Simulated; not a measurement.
# Pb2Ba6O2, PBE: a self-consistent calculation at fixed positions

Program: an electronic-structure code (development build), plane waves with its own PAW datasets. The cell is strained, with displaced atoms. It was generated, and needn't be a real material.

## Input

Lengths are in Å, energies in eV and positions fractional. Keys for the starting density, mixing and convergence are left out.

```yaml
crystal:
  lattice:
    - [5.497078, -0.008436, -5.521066]
    - [-1.6e-05, 5.478863, 0.00842]
    - [5.442076, 0.008403, 5.466065]
  atoms:
    - { symbol: Pb, position: [0.001114, 0.006927, 0.98456] }
    - { symbol: Pb, position: [0.498734, 0.98099, 0.493481] }
    - { symbol: Ba, position: [0.214567, 0.48896, 0.780806] }
    - { symbol: Ba, position: [0.752189, 0.462094, 0.231197] }
    - { symbol: Ba, position: [0.97193, 0.995027, 0.503674] }
    - { symbol: Ba, position: [0.501967, 0.934268, 0.007159] }
    - { symbol: Ba, position: [0.23608, 0.504311, 0.291105] }
    - { symbol: Ba, position: [0.763288, 0.463474, 0.750759] }
    - { symbol: O, position: [0.953798, 0.525632, 0.513367] }
    - { symbol: O, position: [0.502086, 0.50887, 0.999083] }
kpoints:
  mp_grid: { grid: [3, 4, 3], shift: [0.5, 0.0, 0.0] }
magnetization:
  spin_polarized: false
scf:
  occupations: { method: fermi_dirac, width: 0.1483 }
  lower_state_search: "off"
hamiltonian:
  pseudopotentials: { kind: paw }
  xc: pbe
basis:
  ecutwfc: 420
```

## Result

- Free energy: -60653.0598 eV per cell, -6065.3060 eV per atom (its zero depends on the PAW datasets)
- Energy extrapolated to zero smearing: -60652.9750 eV per cell
- Valence electrons: 100
- k-points at the start of the run: 19
- Spin: not polarised

Electrons near each atom are the smooth valence density's integral over a sphere (radii in Å: Pb 1.40, Ba 1.40, O 0.95). The spheres may overlap, only waves up to 11 Å⁻¹ are summed, and the values aren't ionic charges.

| Atom | Electrons |
|---|---|
| Pb 1 | 12.11 |
| Pb 2 | 12.06 |
| Ba 3 | 7.40 |
| Ba 4 | 7.41 |
| Ba 5 | 7.42 |
| Ba 6 | 7.46 |
| Ba 7 | 7.38 |
| Ba 8 | 7.46 |
| O 9 | 5.63 |
| O 10 | 5.60 |

Long-wave Fourier components of the smooth valence density, as its integral over the cell times exp(-iG·r), in electrons:

| h k l | d, Å | Re | Im |
|---|---|---|---|
| 1 0 0 | 7.791 | 2.92 | 3.36 |
| 0 0 1 | 7.713 | 0.49 | 1.26 |
| 1 0 -1 | 5.493 | -1.24 | -5.23 |
| 0 1 0 | 5.479 | -2.09 | 1.64 |
| 1 0 1 | 5.469 | -1.70 | 2.52 |
| 1 -1 0 | 4.486 | -3.76 | 2.95 |
| 1 1 0 | 4.477 | 0.59 | -4.16 |
| 0 1 1 | 4.471 | -0.23 | -0.54 |
| 0 1 -1 | 4.462 | -1.51 | -0.20 |
| 2 0 0 | 3.896 | 18.9 | 2.30 |
| 1 -1 -1 | 3.885 | 18.9 | 1.49 |
| 1 1 -1 | 3.873 | 19.4 | -2.66 |
| 1 1 1 | 3.871 | 19.7 | -3.15 |
| 1 -1 1 | 3.871 | 19.2 | 3.01 |

This state isn't known to be the ground state.
